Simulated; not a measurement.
# ZrInAu2, PBE with spin-orbit coupling: a self-consistent calculation at fixed positions

Program: an electronic-structure code (development build), plane waves with its own PAW datasets. The cell is strained, with displaced atoms. It was generated, and needn't be a real material.

## Input

Lengths are in Å, energies in eV and positions fractional. Keys for the starting density, mixing and convergence are left out.

```yaml
crystal:
  lattice:
    - [-0.054393, 3.394406, 3.349467]
    - [3.391131, 0.001659, 3.293415]
    - [3.425317, 3.372539, -0.032526]
  atoms:
    - { symbol: Zr, position: [0.472291, 0.490078, 0.497054] }
    - { symbol: In, position: [0.02901, 0.00117, 0.980822] }
    - { symbol: Au, position: [0.287827, 0.251894, 0.236081] }
    - { symbol: Au, position: [0.727284, 0.870648, 0.680776] }
kpoints:
  mp_grid: { grid: [5, 5, 5], shift: [0.5, 0.0, 0.0] }
magnetization:
  noncollinear: true
  spin_orbit: true
scf:
  occupations: { method: cold, width: 0.0133 }
hamiltonian:
  pseudopotentials: { kind: paw_fr }
  xc: pbe
basis:
  ecutwfc: 420
```

## Result

- Free energy: -36158.9685 eV per cell, -9039.7421 eV per atom (its zero depends on the PAW datasets)
- Energy extrapolated to zero smearing: -36158.9685 eV per cell
- Valence electrons: 63
- k-points at the start of the run: 63
- Spin: spinor wavefunctions, with every site's spin moment under 0.01 μB

Electrons near each atom are the smooth valence density's integral over a sphere (radii in Å: Zr 1.40, In 1.40, Au 1.40). The spheres may overlap, only waves up to 11 Å⁻¹ are summed, and the values aren't ionic charges.

| Atom | Electrons |
|---|---|
| Zr 1 | 10.15 |
| In 2 | 11.56 |
| Au 3 | 18.00 |
| Au 4 | 18.08 |

Long-wave Fourier components of the smooth valence density, as its integral over the cell times exp(-iG·r), in electrons:

| h k l | d, Å | Re | Im |
|---|---|---|---|
| 1 0 0 | 3.959 | -3.84 | -2.79 |
| 0 0 1 | 3.925 | -3.22 | -0.29 |
| 1 1 1 | 3.876 | 1.56 | -2.53 |
| 0 1 0 | 3.872 | 11.1 | -4.45 |
| 0 1 1 | 3.434 | -10.2 | 4.69 |
| 1 0 1 | 3.382 | -8.66 | -4.34 |
| 1 1 0 | 3.337 | -8.29 | 10.6 |
| 1 0 -1 | 2.425 | 27.9 | -6.78 |
| 1 -1 0 | 2.417 | 25.0 | 4.64 |
| 1 1 2 | 2.403 | 28.3 | 3.10 |
| 2 1 1 | 2.384 | 27.1 | -3.60 |
| 0 1 -1 | 2.367 | 22.3 | -9.85 |
| 1 2 1 | 2.363 | 23.9 | -7.99 |
| 1 -1 -1 | 2.083 | 7.05 | -1.33 |

This state isn't known to be the ground state.
